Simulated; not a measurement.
# BaNd2RuO5, r2SCAN: a self-consistent calculation at fixed positions

Program: an electronic-structure code (development build), plane waves with its own PAW datasets. The cell is a known structure type with other elements put in, at an estimated volume. It was generated, and needn't be a real material.

## Input

Lengths are in Å, energies in eV and positions fractional. Keys for the starting density, mixing and convergence are left out.

```yaml
crystal:
  lattice:
    - [0.0, 6.056921, 0.0]
    - [3.872525, 0.0, 0.0]
    - [1.936262, 3.028461, -5.999972]
  atoms:
    - { symbol: Ba, position: [0.0, 0.0, 0.0] }
    - { symbol: Nd, position: [0.7031, 0.2031, 0.5938] }
    - { symbol: Nd, position: [0.2969, 0.7969, 0.4062] }
    - { symbol: Ru, position: [0.5, 0.5, 0.0] }
    - { symbol: O, position: [0.5, 0.0, 0.0] }
    - { symbol: O, position: [0.11, 0.354, 0.292] }
    - { symbol: O, position: [0.598, 0.354, 0.292] }
    - { symbol: O, position: [0.89, 0.646, 0.708] }
    - { symbol: O, position: [0.402, 0.646, 0.708] }
kpoints:
  mp_grid: { grid: [4, 5, 3], shift: [0.5, 0.0, 0.0] }
magnetization:
  spin_polarized: false
scf:
  occupations: { method: fermi_dirac }
  lower_state_search: standard
hamiltonian:
  pseudopotentials: { kind: paw }
  xc: r2scan
total_charge: -1
basis:
  ecutwfc: 500
```

## Result

- Free energy: -29380.3162 eV per cell, -3264.4796 eV per atom (its zero depends on the PAW datasets)
- Energy extrapolated to zero smearing: -29379.9755 eV per cell
- Valence electrons: 85
- k-points at the start of the run: 30
- Spin: not polarised

Electrons near each atom are the smooth valence density's integral over a sphere (radii in Å: Ba 1.40, Nd 1.40, Ru 1.40, O 0.95). The spheres may overlap, only waves up to 11 Å⁻¹ are summed, and the values aren't ionic charges.

| Atom | Electrons |
|---|---|
| Ba 1 | 7.40 |
| Nd 2 | 11.67 |
| Nd 3 | 11.67 |
| Ru 4 | 15.51 |
| O 5 | 5.88 |
| O 6 | 5.67 |
| O 7 | 5.67 |
| O 8 | 5.67 |
| O 9 | 5.67 |

Long-wave Fourier components of the smooth valence density, as its integral over the cell times exp(-iG·r), in electrons:

| h k l | d, Å | Re | Im |
|---|---|---|---|
| 0 0 1 | 6.000 | 2.28 | 0.00 |
| 1 0 0 | 5.407 | -19.0 | 0.00 |
| 1 0 1 | 5.407 | -19.0 | 0.00 |
| 0 1 0 | 3.685 | -9.09 | 0.00 |
| 0 1 1 | 3.685 | -9.10 | 0.00 |
| 1 0 2 | 3.338 | 0.93 | 0.00 |
| 1 0 -1 | 3.338 | 0.93 | 0.00 |
| 1 1 1 | 3.263 | -4.41 | 0.00 |
| 1 -1 0 | 3.263 | -4.41 | 0.00 |
| 2 0 1 | 3.029 | 12.9 | 0.00 |
| 0 0 2 | 3.000 | 6.97 | 0.00 |
| 1 1 2 | 2.866 | 18.2 | 0.00 |
| 1 -1 1 | 2.866 | 18.2 | 0.00 |
| 1 1 0 | 2.866 | 18.2 | 0.00 |

This state isn't known to be the ground state.
